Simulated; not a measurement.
# Se2Na4, r2SCAN: a self-consistent calculation at fixed positions

Program: an electronic-structure code (development build), plane waves with its own PAW datasets. The cell is a known structure type with other elements put in, at an estimated volume, with no exact symmetry. It was generated, and needn't be a real material.

## Input

Lengths are in Å, energies in eV and positions fractional. Keys for the starting density, mixing and convergence are left out.

```yaml
crystal:
  lattice:
    - [-3.53546923, 0.03547448, 3.41946214]
    - [3.4631146, 0.00384841, 3.34710751]
    - [-0.03162607, 6.89396356, 0.03932288]
  atoms:
    - { symbol: Se, position: [0.96454, 0.933138, 0.96206] }
    - { symbol: Se, position: [0.530191, 0.479296, 0.45814] }
    - { symbol: Na, position: [0.911781, 0.470687, 0.190793] }
    - { symbol: Na, position: [0.474186, 0.914404, 0.727187] }
    - { symbol: Na, position: [0.060604, 0.569839, 0.793431] }
    - { symbol: Na, position: [0.502733, 0.974705, 0.268327] }
kpoints:
  mp_grid: { grid: [4, 4, 3], shift: [0.5, 0.0, 0.0] }
magnetization:
  spin_polarized: false
scf:
  occupations: { method: fermi_dirac }
  lower_state_search: "off"
hamiltonian:
  pseudopotentials: { kind: paw }
  xc: r2scan
basis:
  ecutwfc: 500
```

## Result

- Free energy: -16916.1018 eV per cell, -2819.3503 eV per atom (its zero depends on the PAW datasets)
- Energy extrapolated to zero smearing: -16916.1018 eV per cell
- Valence electrons: 68
- k-points at the start of the run: 24
- Spin: not polarised

Electrons near each atom are the smooth valence density's integral over a sphere (radii in Å: Se 1.40, Na 1.40). The spheres may overlap, only waves up to 11 Å⁻¹ are summed, and the values aren't ionic charges.

| Atom | Electrons |
|---|---|
| Se 1 | 15.18 |
| Se 2 | 15.07 |
| Na 3 | 8.36 |
| Na 4 | 8.26 |
| Na 5 | 8.61 |
| Na 6 | 8.30 |

Long-wave Fourier components of the smooth valence density, as the integral over the cell of the density times exp(-iG·r), in electrons:

| h k l | d, Å | Re | Im |
|---|---|---|---|
| 0 0 1 | 6.893 | 3.11 | -0.17 |
| 1 0 0 | 4.915 | -1.68 | 5.84 |
| 0 1 0 | 4.814 | -1.40 | 10.9 |
| 1 0 1 | 4.030 | 38.0 | 8.42 |
| 1 0 -1 | 3.975 | 23.0 | -5.89 |
| 0 1 1 | 3.950 | 9.17 | 11.9 |
| 0 1 -1 | 3.943 | 26.0 | 0.92 |
| 1 -1 0 | 3.499 | -3.75 | -5.31 |
| 0 0 2 | 3.447 | -3.69 | 10.0 |
| 1 1 0 | 3.383 | -0.84 | 1.31 |
| 1 -1 1 | 3.131 | -5.60 | -0.68 |
| 1 -1 -1 | 3.109 | 1.53 | 0.08 |
| 1 1 1 | 3.050 | -10.9 | 8.47 |
| 1 1 -1 | 3.023 | 3.73 | 6.50 |

This state isn't known to be the ground state.
